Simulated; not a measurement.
# Tb4Bi8Pt4, BLYP: a self-consistent calculation at fixed positions

Program: an electronic-structure code (development build), plane waves with its own PAW datasets. The cell is a known structure type with other elements put in, at an estimated volume. It was generated, and needn't be a real material.

## Input

Lengths are in Å, energies in eV and positions fractional. Keys for the starting density, mixing and convergence are left out.

```yaml
crystal:
  lattice:
    - [0.0, 0.0, 9.540467]
    - [4.743849, 0.0, 0.0]
    - [2.371925, 8.933964, -4.770233]
  atoms:
    - { symbol: Tb, position: [0.702, 0.798, 0.404] }
    - { symbol: Tb, position: [0.298, 0.202, 0.596] }
    - { symbol: Bi, position: [0.075, 0.425, 0.15] }
    - { symbol: Bi, position: [0.925, 0.575, 0.85] }
    - { symbol: Bi, position: [0.652, 0.2, 0.6] }
    - { symbol: Bi, position: [0.052, 0.8, 0.4] }
    - { symbol: Bi, position: [0.348, 0.8, 0.4] }
    - { symbol: Bi, position: [0.948, 0.2, 0.6] }
    - { symbol: Bi, position: [0.573, 0.427, 0.146] }
    - { symbol: Bi, position: [0.427, 0.573, 0.854] }
    - { symbol: Tb, position: [0.262, 0.0, 0.0] }
    - { symbol: Tb, position: [0.738, 0.0, 0.0] }
    - { symbol: Pt, position: [0.396, 0.352, 0.296] }
    - { symbol: Pt, position: [0.1, 0.648, 0.704] }
    - { symbol: Pt, position: [0.604, 0.648, 0.704] }
    - { symbol: Pt, position: [0.9, 0.352, 0.296] }
kpoints:
  mp_grid: { grid: [2, 4, 2], shift: [0.0, 0.5, 0.5] }
magnetization:
  spin_polarized: false
scf:
  occupations: { method: fermi_dirac }
  lower_state_search: "off"
hamiltonian:
  pseudopotentials: { kind: paw }
  xc: blyp
basis:
  ecutwfc: 420
```

## Result

- Free energy: -189444.8729 eV per cell, -11840.3046 eV per atom (its zero depends on the PAW datasets)
- Energy extrapolated to zero smearing: -189443.8006 eV per cell
- Valence electrons: 268
- k-points at the start of the run: 6
- Spin: not polarised

Electrons near each atom are the smooth valence density's integral over a sphere (radii in Å: Tb 1.40, Bi 1.40, Pt 1.40). The spheres may overlap, only waves up to 11 Å⁻¹ are summed, and the values aren't ionic charges.

| Atom | Electrons |
|---|---|
| Tb 1 | 16.91 |
| Tb 2 | 16.91 |
| Bi 3 | 13.07 |
| Bi 4 | 13.07 |
| Bi 5 | 13.09 |
| Bi 6 | 13.09 |
| Bi 7 | 13.09 |
| Bi 8 | 13.09 |
| Bi 9 | 13.14 |
| Bi 10 | 13.14 |
| Tb 11 | 16.80 |
| Tb 12 | 16.80 |
| Pt 13 | 17.12 |
| Pt 14 | 17.12 |
| Pt 15 | 17.12 |
| Pt 16 | 17.12 |

Long-wave Fourier components of the smooth valence density, as its integral over the cell times exp(-iG·r), in electrons:

| h k l | d, Å | Re | Im |
|---|---|---|---|
| 0 0 1 | 8.934 | -24.7 | 0.00 |
| 1 0 0 | 8.416 | -2.66 | 0.00 |
| 1 0 -1 | 8.416 | -2.66 | 0.00 |
| 1 0 1 | 5.052 | -2.03 | 0.00 |
| 1 0 -2 | 5.052 | -2.03 | 0.00 |
| 2 0 -1 | 4.770 | -25.8 | 0.00 |
| 0 1 0 | 4.585 | -21.9 | 0.00 |
| 0 1 1 | 4.585 | -21.9 | 0.00 |
| 0 0 2 | 4.467 | -6.91 | 0.00 |
| 1 1 0 | 4.248 | -6.29 | 0.00 |
| 1 -1 -1 | 4.248 | -6.29 | 0.00 |
| 2 0 0 | 4.208 | -1.09 | 0.00 |
| 2 0 -2 | 4.208 | -1.09 | 0.00 |
| 1 1 1 | 3.836 | 1.89 | 0.00 |

A later search on this cell and these settings reached a state 6.9 meV per atom lower, so the state above isn't the ground state.
